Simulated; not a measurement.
# CsB2, PBE: a self-consistent calculation at fixed positions

Program: an electronic-structure code (development build), plane waves with its own PAW datasets. The cell is a known structure type with other elements put in, then strained and with its atoms displaced. It was generated, and needn't be a real material.

## Input

Lengths are in Å, energies in eV and positions fractional. Keys for the starting density, mixing and convergence are left out.

```yaml
crystal:
  lattice:
    - [3.96863, 0.029986, 0.020417]
    - [-1.958347, 3.463095, -0.028361]
    - [0.023316, -0.023936, 4.57177]
  atoms:
    - { symbol: Cs, position: [0.940106, 0.898173, 0.003544] }
    - { symbol: B, position: [0.346801, 0.675618, 0.525475] }
    - { symbol: B, position: [0.654877, 0.25046, 0.468457] }
kpoints:
  mp_grid: { grid: [5, 5, 4], shift: [0.0, 0.5, 0.5] }
magnetization:
  spin_polarized: false
scf:
  occupations: { method: fermi_dirac }
  lower_state_search: "off"
hamiltonian:
  pseudopotentials: { kind: paw }
  xc: pbe
basis:
  ecutwfc: 420
```

## Result

- Free energy: -5977.4184 eV per cell, -1992.4728 eV per atom (its zero depends on the PAW datasets)
- Energy extrapolated to zero smearing: -5977.3886 eV per cell
- Valence electrons: 15
- k-points at the start of the run: 50
- Spin: not polarised

Electrons near each atom are the smooth valence density's integral over a sphere (radii in Å: Cs 1.40, B 1.15). The spheres may overlap, only waves up to 11 Å⁻¹ are summed, and the values aren't ionic charges.

| Atom | Electrons |
|---|---|
| Cs 1 | 6.74 |
| B 2 | 2.25 |
| B 3 | 2.25 |

Long-wave Fourier components of the smooth valence density, as its integral over the cell times exp(-iG·r), in electrons:

| h k l | d, Å | Re | Im |
|---|---|---|---|
| 0 0 1 | 4.571 | 1.13 | -0.20 |
| 0 1 0 | 3.478 | 2.41 | 2.16 |
| 1 0 0 | 3.469 | 1.80 | 1.43 |
| 1 -1 0 | 3.425 | 1.64 | -0.50 |
| 0 1 -1 | 2.782 | 2.90 | 1.74 |
| 1 0 1 | 2.769 | 3.91 | 0.88 |
| 1 -1 1 | 2.760 | 3.44 | -0.93 |
| 1 0 -1 | 2.759 | 3.15 | 0.92 |
| 0 1 1 | 2.754 | 2.13 | 1.46 |
| 1 -1 -1 | 2.722 | 3.95 | -1.00 |
| 0 0 2 | 2.286 | 2.57 | 0.00 |
| 1 1 0 | 2.015 | 0.83 | 0.63 |
| 1 -2 0 | 1.989 | 0.78 | -0.64 |
| 2 -1 0 | 1.984 | 1.26 | -0.12 |

This state isn't known to be the ground state.
